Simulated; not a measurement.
# Lu8S16Na8, r2SCAN: a self-consistent calculation at fixed positions

Program: an electronic-structure code (development build), plane waves with its own PAW datasets. The cell is strained, with displaced atoms. It was generated, and needn't be a real material.

## Input

Lengths are in Å, energies in eV and positions fractional. Keys for the starting density, mixing and convergence are left out.

```yaml
crystal:
  lattice:
    - [3.933979, 6.796159, 0.011772]
    - [-3.933037, 4.541717, 6.611097]
    - [7.895551, -2.26983, 6.627842]
  atoms:
    - { symbol: Lu, position: [0.013101, 0.002975, 0.987213] }
    - { symbol: Lu, position: [0.509666, 0.481673, 0.498717] }
    - { symbol: Lu, position: [0.75512, 0.745468, 0.265465] }
    - { symbol: Lu, position: [0.259594, 0.261852, 0.757189] }
    - { symbol: Lu, position: [0.513641, 0.990966, 0.985441] }
    - { symbol: Lu, position: [0.995384, 0.488225, 0.491796] }
    - { symbol: Lu, position: [0.236444, 0.753186, 0.257251] }
    - { symbol: Lu, position: [0.741835, 0.260676, 0.750233] }
    - { symbol: S, position: [0.790017, 0.448941, 0.318804] }
    - { symbol: S, position: [0.331049, 0.92438, 0.822901] }
    - { symbol: S, position: [0.074632, 0.698484, 0.061272] }
    - { symbol: S, position: [0.540637, 0.201863, 0.582199] }
    - { symbol: S, position: [0.299434, 0.450793, 0.326686] }
    - { symbol: S, position: [0.785249, 0.947661, 0.814332] }
    - { symbol: S, position: [0.58079, 0.65542, 0.063162] }
    - { symbol: S, position: [0.04779, 0.192519, 0.580509] }
    - { symbol: S, position: [0.942005, 0.798043, 0.416008] }
    - { symbol: S, position: [0.453176, 0.307228, 0.928392] }
    - { symbol: S, position: [0.19635, 0.042533, 0.178836] }
    - { symbol: S, position: [0.703451, 0.530967, 0.67929] }
    - { symbol: S, position: [0.445421, 0.79094, 0.420702] }
    - { symbol: S, position: [0.944012, 0.308338, 0.945757] }
    - { symbol: S, position: [0.673399, 0.058861, 0.188797] }
    - { symbol: S, position: [0.199311, 0.54396, 0.674326] }
    - { symbol: Na, position: [0.123842, 0.373072, 0.094469] }
    - { symbol: Na, position: [0.622174, 0.867323, 0.64298] }
    - { symbol: Na, position: [0.868332, 0.117924, 0.378183] }
    - { symbol: Na, position: [0.382264, 0.634487, 0.883432] }
    - { symbol: Na, position: [0.615344, 0.372836, 0.140916] }
    - { symbol: Na, position: [0.139993, 0.869764, 0.630254] }
    - { symbol: Na, position: [0.355216, 0.130446, 0.374401] }
    - { symbol: Na, position: [0.866375, 0.630751, 0.867745] }
kpoints:
  mp_grid: { grid: [3, 2, 2], shift: [0.5, 0.5, 0.0] }
magnetization:
  spin_polarized: false
scf:
  occupations: { method: methfessel_paxton, width: 0.2246 }
  lower_state_search: "off"
hamiltonian:
  pseudopotentials: { kind: paw }
  xc: r2scan
basis:
  ecutwfc: 500
```

## Result

- Free energy: -144416.0027 eV per cell, -4513.0001 eV per atom (its zero depends on the PAW datasets)
- Energy extrapolated to zero smearing: -144416.0027 eV per cell
- Valence electrons: 368
- k-points at the start of the run: 6
- Spin: not polarised

Electrons near each atom are the smooth valence density's integral over a sphere (radii in Å: Lu 1.40, S 1.32, Na 1.40). The spheres may overlap, only waves up to 11 Å⁻¹ are summed, and the values aren't ionic charges.

| Atom | Electrons |
|---|---|
| Lu 1 | 22.70 |
| Lu 2 | 22.84 |
| Lu 3 | 22.83 |
| Lu 4 | 22.81 |
| Lu 5 | 22.81 |
| Lu 6 | 22.78 |
| Lu 7 | 22.82 |
| Lu 8 | 22.88 |
| S 9 | 5.48 |
| S 10 | 5.46 |
| S 11 | 5.39 |
| S 12 | 5.50 |
| S 13 | 5.45 |
| S 14 | 5.47 |
| S 15 | 5.34 |
| S 16 | 5.41 |
| S 17 | 5.53 |
| S 18 | 5.45 |
| S 19 | 5.41 |
| S 20 | 5.51 |
| S 21 | 5.44 |
| S 22 | 5.40 |
| S 23 | 5.35 |
| S 24 | 5.43 |
| Na 25 | 8.34 |
| Na 26 | 8.31 |
| Na 27 | 8.24 |
| Na 28 | 8.35 |
| Na 29 | 8.36 |
| Na 30 | 8.24 |
| Na 31 | 8.26 |
| Na 32 | 8.28 |

Long-wave Fourier components of the smooth valence density, as its integral over the cell times exp(-iG·r), in electrons:

| h k l | d, Å | Re | Im |
|---|---|---|---|
| 0 0 1 | 10.363 | -0.58 | 4.21 |
| 0 1 0 | 8.712 | -5.87 | -2.78 |
| 1 0 0 | 7.522 | -3.44 | 2.12 |
| 0 1 -1 | 6.723 | 0.20 | -0.77 |
| 1 0 1 | 6.719 | -1.22 | -10.7 |
| 0 1 1 | 6.615 | 123 | 3.81 |
| 1 1 0 | 6.436 | 1.45 | -0.21 |
| 1 1 1 | 5.874 | -1.00 | -3.91 |
| 1 0 -1 | 5.606 | -0.37 | 2.87 |
| 0 0 2 | 5.181 | -1.54 | 18.8 |
| 1 -1 0 | 5.160 | 0.24 | -7.78 |
| 1 1 -1 | 5.135 | -1.38 | 1.22 |
| 1 -1 1 | 4.899 | -5.12 | 4.10 |
| 1 0 2 | 4.701 | 3.09 | -2.89 |

This state isn't known to be the ground state.
